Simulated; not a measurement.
# Ir3YB2, r2SCAN: a self-consistent calculation at fixed positions

Program: an electronic-structure code (development build), plane waves with its own PAW datasets. The cell is a known structure type with other elements put in, at an estimated volume. It was generated, and needn't be a real material.

## Input

Lengths are in Å, energies in eV and positions fractional. Keys for the starting density, mixing and convergence are left out.

```yaml
crystal:
  lattice:
    - [2.68943, 4.658226, 0.0]
    - [-2.68943, 4.658226, 0.0]
    - [0.0, 0.0, 3.188423]
  atoms:
    - { symbol: Ir, position: [0.5, 0.5, 0.5] }
    - { symbol: Ir, position: [0.5, 0.0, 0.5] }
    - { symbol: Ir, position: [0.0, 0.5, 0.5] }
    - { symbol: "Y", position: [0.0, 0.0, 0.0] }
    - { symbol: B, position: [0.3333, 0.3334, 0.0] }
    - { symbol: B, position: [0.6666, 0.6667, 0.0] }
kpoints:
  mp_grid: { grid: [4, 4, 6], shift: [0.0, 0.0, 0.5] }
magnetization:
  spin_polarized: false
scf:
  occupations: { method: fermi_dirac, width: 0.0129 }
  lower_state_search: "off"
hamiltonian:
  pseudopotentials: { kind: paw }
  xc: r2scan
basis:
  ecutwfc: 500
```

## Result

- Free energy: -40023.5690 eV per cell, -6670.5948 eV per atom (its zero depends on the PAW datasets)
- Energy extrapolated to zero smearing: -40023.5685 eV per cell
- Valence electrons: 68
- k-points at the start of the run: 21
- Spin: not polarised

Electrons near each atom are the smooth valence density's integral over a sphere (radii in Å: Ir 1.40, Y 1.40, B 1.15). The spheres may overlap, only waves up to 11 Å⁻¹ are summed, and the values aren't ionic charges.

| Atom | Electrons |
|---|---|
| Ir 1 | 16.41 |
| Ir 2 | 16.41 |
| Ir 3 | 16.41 |
| Y 4 | 8.90 |
| B 5 | 3.13 |
| B 6 | 3.13 |

Long-wave Fourier components of the smooth valence density, as the integral over the cell of the density times exp(-iG·r), in electrons:

| h k l | d, Å | Re | Im |
|---|---|---|---|
| 0 1 0 | 4.658 | -7.88 | 0.00 |
| 1 0 0 | 4.658 | -7.88 | 0.00 |
| 1 1 0 | 4.658 | -7.88 | 0.00 |
| 0 0 1 | 3.188 | -23.1 | 0.00 |
| 1 -1 0 | 2.689 | -2.33 | 0.00 |
| 1 2 0 | 2.689 | -2.33 | 0.00 |
| 2 1 0 | 2.689 | -2.33 | 0.00 |
| 0 1 1 | 2.631 | 12.0 | 0.00 |
| 0 1 -1 | 2.631 | 12.0 | 0.00 |
| 1 0 1 | 2.631 | 12.0 | 0.00 |
| 1 0 -1 | 2.631 | 12.0 | 0.00 |
| 1 1 1 | 2.631 | 12.0 | 0.00 |
| 1 1 -1 | 2.631 | 12.0 | 0.00 |
| 0 2 0 | 2.329 | 24.7 | 0.00 |

This state isn't known to be the ground state.
